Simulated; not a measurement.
# InNa3I6, r2SCAN with spin-orbit coupling: a self-consistent calculation at fixed positions

Program: an electronic-structure code (development build), plane waves with its own PAW datasets. The cell is a known structure type with other elements put in, at an estimated volume. It was generated, and needn't be a real material.

## Input

Lengths are in Å, energies in eV and positions fractional. Keys for the starting density, mixing and convergence are left out.

```yaml
crystal:
  lattice:
    - [0.0, 7.645982, 0.0]
    - [3.826592, -3.822991, 5.406675]
    - [3.826592, 3.822991, -5.406675]
  atoms:
    - { symbol: In, position: [0.0, 0.0, 0.0] }
    - { symbol: Na, position: [0.5, 0.5, 0.5] }
    - { symbol: Na, position: [0.7515, 0.2515, 0.7485] }
    - { symbol: Na, position: [0.2485, 0.7485, 0.2515] }
    - { symbol: I, position: [0.2192, 0.2192, 0.7808] }
    - { symbol: I, position: [0.7808, 0.7808, 0.2192] }
    - { symbol: I, position: [0.2166, 0.2335, 0.2335] }
    - { symbol: I, position: [0.7834, 0.7665, 0.7665] }
    - { symbol: I, position: [0.7834, 0.2335, 0.2335] }
    - { symbol: I, position: [0.2166, 0.7665, 0.7665] }
kpoints:
  mp_grid: { grid: [3, 3, 3], shift: [0.0, 0.0, 0.0] }
magnetization:
  noncollinear: true
  spin_orbit: true
scf:
  occupations: { method: gaussian, width: 0.0212 }
hamiltonian:
  pseudopotentials: { kind: paw_fr }
  xc: r2scan
basis:
  ecutwfc: 500
```

## Result

- Free energy: -55164.0839 eV per cell, -5516.4084 eV per atom (its zero depends on the PAW datasets)
- Energy extrapolated to zero smearing: -55164.0839 eV per cell
- Valence electrons: 142
- k-points at the start of the run: 8
- Spin: spinor wavefunctions, with every site's spin moment under 0.01 μB

Electrons near each atom are the smooth valence density's integral over a sphere (radii in Å: In 1.40, Na 1.40, I 1.40). The spheres may overlap, only waves up to 11 Å⁻¹ are summed, and the values aren't ionic charges.

| Atom | Electrons |
|---|---|
| In 1 | 12.71 |
| Na 2 | 8.30 |
| Na 3 | 8.05 |
| Na 4 | 8.05 |
| I 5 | 15.40 |
| I 6 | 15.40 |
| I 7 | 15.36 |
| I 8 | 15.36 |
| I 9 | 15.36 |
| I 10 | 15.36 |

Long-wave Fourier components of the smooth valence density, as its integral over the cell times exp(-iG·r), in electrons:

| h k l | d, Å | Re | Im |
|---|---|---|---|
| 0 0 1 | 6.247 | 14.7 | 0.00 |
| 0 1 0 | 6.247 | 14.7 | 0.00 |
| 1 0 0 | 6.243 | 21.2 | 0.00 |
| 1 -1 1 | 6.243 | 21.2 | 0.00 |
| 1 0 1 | 5.409 | 32.6 | 0.00 |
| 1 -1 0 | 5.409 | 32.6 | 0.00 |
| 0 1 -1 | 5.407 | 33.5 | 0.00 |
| 0 1 1 | 3.827 | 7.01 | 0.00 |
| 1 0 -1 | 3.824 | 8.85 | 0.00 |
| 1 1 0 | 3.824 | 8.85 | 0.00 |
| 1 -2 1 | 3.824 | 8.85 | 0.00 |
| 1 -1 2 | 3.824 | 8.85 | 0.00 |
| 2 -1 1 | 3.823 | 10.2 | 0.00 |
| 1 0 2 | 3.263 | -3.28 | 0.00 |

This state isn't known to be the ground state.
